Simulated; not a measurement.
# ZnClF6, PBE: a self-consistent calculation at fixed positions

Program: an electronic-structure code (development build), plane waves with its own PAW datasets. The cell is a known structure type with other elements put in, then strained and with its atoms displaced. It was generated, and needn't be a real material.

## Input

Lengths are in Å, energies in eV and positions fractional. Keys for the starting density, mixing and convergence are left out.

```yaml
crystal:
  lattice:
    - [2.637981, 4.550464, 0.027393]
    - [-2.537765, 4.492605, 0.040123]
    - [-0.045025, -2.978776, 4.606437]
  atoms:
    - { symbol: Zn, position: [0.49877, 0.482518, 0.483561] }
    - { symbol: Cl, position: [0.958077, 0.017506, 0.978069] }
    - { symbol: F, position: [0.244243, 0.615431, 0.801968] }
    - { symbol: F, position: [0.922895, 0.261595, 0.79933] }
    - { symbol: F, position: [0.626179, 0.925815, 0.775595] }
    - { symbol: F, position: [0.773505, 0.372711, 0.224325] }
    - { symbol: F, position: [0.066076, 0.785258, 0.222463] }
    - { symbol: F, position: [0.361265, 0.064254, 0.244643] }
kpoints:
  mp_grid: { grid: [4, 4, 4], shift: [0.0, 0.5, 0.0] }
magnetization:
  spin_polarized: false
scf:
  occupations: { method: fermi_dirac }
  lower_state_search: "off"
hamiltonian:
  pseudopotentials: { kind: paw }
  xc: pbe
basis:
  ecutwfc: 420
```

## Result

- Free energy: -9238.1689 eV per cell, -1154.7711 eV per atom (its zero depends on the PAW datasets)
- Energy extrapolated to zero smearing: -9238.0957 eV per cell
- Valence electrons: 61
- k-points at the start of the run: 32
- Spin: not polarised

Electrons near each atom are the smooth valence density's integral over a sphere (radii in Å: Zn 1.40, Cl 1.28, F 0.96). The spheres may overlap, only waves up to 11 Å⁻¹ are summed, and the values aren't ionic charges.

| Atom | Electrons |
|---|---|
| Zn 1 | 10.70 |
| Cl 2 | 6.65 |
| F 3 | 6.60 |
| F 4 | 6.64 |
| F 5 | 6.66 |
| F 6 | 6.66 |
| F 7 | 6.62 |
| F 8 | 6.60 |

Long-wave Fourier components of the smooth valence density, as its integral over the cell times exp(-iG·r), in electrons:

| h k l | d, Å | Re | Im |
|---|---|---|---|
| 0 0 1 | 4.628 | 2.18 | -0.98 |
| 1 0 0 | 4.315 | -1.31 | 0.92 |
| 1 1 -1 | 4.279 | 0.86 | 1.45 |
| 0 1 0 | 4.251 | -1.95 | -1.60 |
| 1 1 0 | 3.815 | 15.5 | 0.12 |
| 1 0 -1 | 3.791 | 17.3 | 0.87 |
| 0 1 -1 | 3.725 | 13.5 | 1.41 |
| 1 0 1 | 2.761 | 10.1 | 0.85 |
| 0 1 1 | 2.753 | 8.24 | 0.09 |
| 1 1 -2 | 2.733 | 9.79 | 0.39 |
| 2 1 -1 | 2.630 | -5.46 | -0.72 |
| 1 -1 0 | 2.587 | -3.97 | 0.06 |
| 1 2 -1 | 2.579 | -2.08 | 1.52 |
| 1 1 1 | 2.382 | -6.51 | -2.04 |

This state isn't known to be the ground state.
